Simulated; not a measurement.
# Hg2P2S6, r2SCAN: a self-consistent calculation at fixed positions

Program: an electronic-structure code (development build), plane waves with its own PAW datasets. The cell is a known structure type with other elements put in, at an estimated volume. It was generated, and needn't be a real material.

## Input

Lengths are in Å, energies in eV and positions fractional. Keys for the starting density, mixing and convergence are left out.

```yaml
crystal:
  lattice:
    - [3.166938, 5.485295, 0.0]
    - [-3.166938, 5.485295, 0.0]
    - [-3.166938, 1.828428, 6.611359]
  atoms:
    - { symbol: Hg, position: [0.3291, 0.3418, 0.9873] }
    - { symbol: Hg, position: [0.67128, 0.65744, 0.01394] }
    - { symbol: P, position: [0.0567, 0.8866, 0.17] }
    - { symbol: P, position: [0.9424, 0.1152, 0.8271] }
    - { symbol: S, position: [0.7651, 0.1362, 0.2603] }
    - { symbol: S, position: [0.0987, 0.5048, 0.2603] }
    - { symbol: S, position: [0.3965, 0.8384, 0.2603] }
    - { symbol: S, position: [0.2303, 0.8648, 0.7413] }
    - { symbol: S, position: [0.9049, 0.489, 0.7413] }
    - { symbol: S, position: [0.6061, 0.1636, 0.7413] }
kpoints:
  mp_grid: { grid: [4, 4, 3], shift: [0.0, 0.0, 0.0] }
magnetization:
  spin_polarized: false
scf:
  occupations: { method: fermi_dirac }
  lower_state_search: "off"
hamiltonian:
  pseudopotentials: { kind: paw }
  xc: r2scan
basis:
  ecutwfc: 500
```

## Result

- Free energy: -34611.3104 eV per cell, -3461.1310 eV per atom (its zero depends on the PAW datasets)
- Energy extrapolated to zero smearing: -34611.3101 eV per cell
- Valence electrons: 86
- k-points at the start of the run: 26
- Spin: not polarised

Electrons near each atom are the smooth valence density's integral over a sphere (radii in Å: Hg 1.40, P 1.39, S 1.32). The spheres may overlap, only waves up to 11 Å⁻¹ are summed, and the values aren't ionic charges.

| Atom | Electrons |
|---|---|
| Hg 1 | 18.46 |
| Hg 2 | 18.45 |
| P 3 | 5.22 |
| P 4 | 5.35 |
| S 5 | 5.34 |
| S 6 | 5.34 |
| S 7 | 5.34 |
| S 8 | 5.37 |
| S 9 | 5.37 |
| S 10 | 5.37 |

Long-wave Fourier components of the smooth valence density, as the integral over the cell of the density times exp(-iG·r), in electrons:

| h k l | d, Å | Re | Im |
|---|---|---|---|
| 0 0 1 | 6.611 | 37.4 | -0.09 |
| 0 1 1 | 5.287 | -8.34 | 0.04 |
| 1 0 0 | 5.287 | -8.35 | 0.03 |
| 1 1 0 | 5.287 | -8.35 | -0.03 |
| 0 1 0 | 4.800 | -11.5 | -0.29 |
| 1 0 -1 | 4.800 | -11.5 | -0.30 |
| 1 1 1 | 4.800 | -11.5 | 0.30 |
| 1 1 -1 | 3.678 | -12.2 | -0.26 |
| 0 1 2 | 3.678 | -12.2 | 0.26 |
| 1 0 1 | 3.678 | -12.2 | 0.26 |
| 0 0 2 | 3.306 | 6.65 | -0.07 |
| 0 1 -1 | 3.214 | -17.9 | -0.09 |
| 1 0 -2 | 3.214 | -18.0 | -0.10 |
| 1 1 2 | 3.214 | -18.0 | 0.10 |

This state isn't known to be the ground state.
